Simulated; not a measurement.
# N2Y2, r2SCAN: a self-consistent calculation at fixed positions

Program: an electronic-structure code (development build), plane waves with its own PAW datasets. The cell is strained, with displaced atoms. It was generated, and needn't be a real material.

## Input

Lengths are in Å, energies in eV and positions fractional. Keys for the starting density, mixing and convergence are left out.

```yaml
crystal:
  lattice:
    - [-2.478894, 4.679377, 2.380425]
    - [2.389553, -0.020567, 2.332218]
    - [2.412863, 2.328611, -0.043877]
  atoms:
    - { symbol: "N", position: [0.01978, 0.03902, 0.964079] }
    - { symbol: "N", position: [0.493155, 0.511169, 0.989101] }
    - { symbol: "Y", position: [0.25921, 0.763401, 0.473578] }
    - { symbol: "Y", position: [0.77497, 0.265729, 0.544642] }
kpoints:
  mp_grid: { grid: [3, 6, 6], shift: [0.5, 0.0, 0.5] }
magnetization:
  spin_polarized: false
scf:
  occupations: { method: methfessel_paxton, width: 0.0219 }
  lower_state_search: "off"
hamiltonian:
  pseudopotentials: { kind: paw }
  xc: r2scan
basis:
  ecutwfc: 500
```

## Result

- Free energy: -8496.1832 eV per cell, -2124.0458 eV per atom (its zero depends on the PAW datasets)
- Energy extrapolated to zero smearing: -8496.1832 eV per cell
- Valence electrons: 32
- k-points at the start of the run: 54
- Spin: not polarised

Electrons near each atom are the smooth valence density's integral over a sphere (radii in Å: N 1.02, Y 1.40). The spheres may overlap, only waves up to 11 Å⁻¹ are summed, and the values aren't ionic charges.

| Atom | Electrons |
|---|---|
| N 1 | 5.03 |
| N 2 | 4.94 |
| Y 3 | 9.27 |
| Y 4 | 9.21 |

Long-wave Fourier components of the smooth valence density, as its integral over the cell times exp(-iG·r), in electrons:

| h k l | d, Å | Re | Im |
|---|---|---|---|
| 1 0 0 | 5.537 | 0.77 | -0.89 |
| 0 1 1 | 2.874 | 2.32 | -0.41 |
| 0 1 0 | 2.844 | -0.15 | -0.60 |
| 1 0 1 | 2.840 | -2.62 | 0.42 |
| 2 0 0 | 2.769 | -2.84 | 1.51 |
| 0 0 1 | 2.768 | -2.84 | 1.52 |
| 1 -1 0 | 2.733 | -2.98 | 0.92 |
| 1 1 1 | 2.701 | -2.27 | 1.96 |
| 1 -1 -1 | 2.423 | 13.7 | 0.14 |
| 1 1 0 | 2.365 | 13.0 | -2.62 |
| 2 0 1 | 2.339 | 12.4 | -1.50 |
| 1 0 -1 | 2.224 | 1.09 | -0.86 |
| 2 -1 0 | 2.186 | -0.56 | -0.28 |
| 2 1 1 | 2.141 | -2.03 | -0.06 |

This state isn't known to be the ground state.
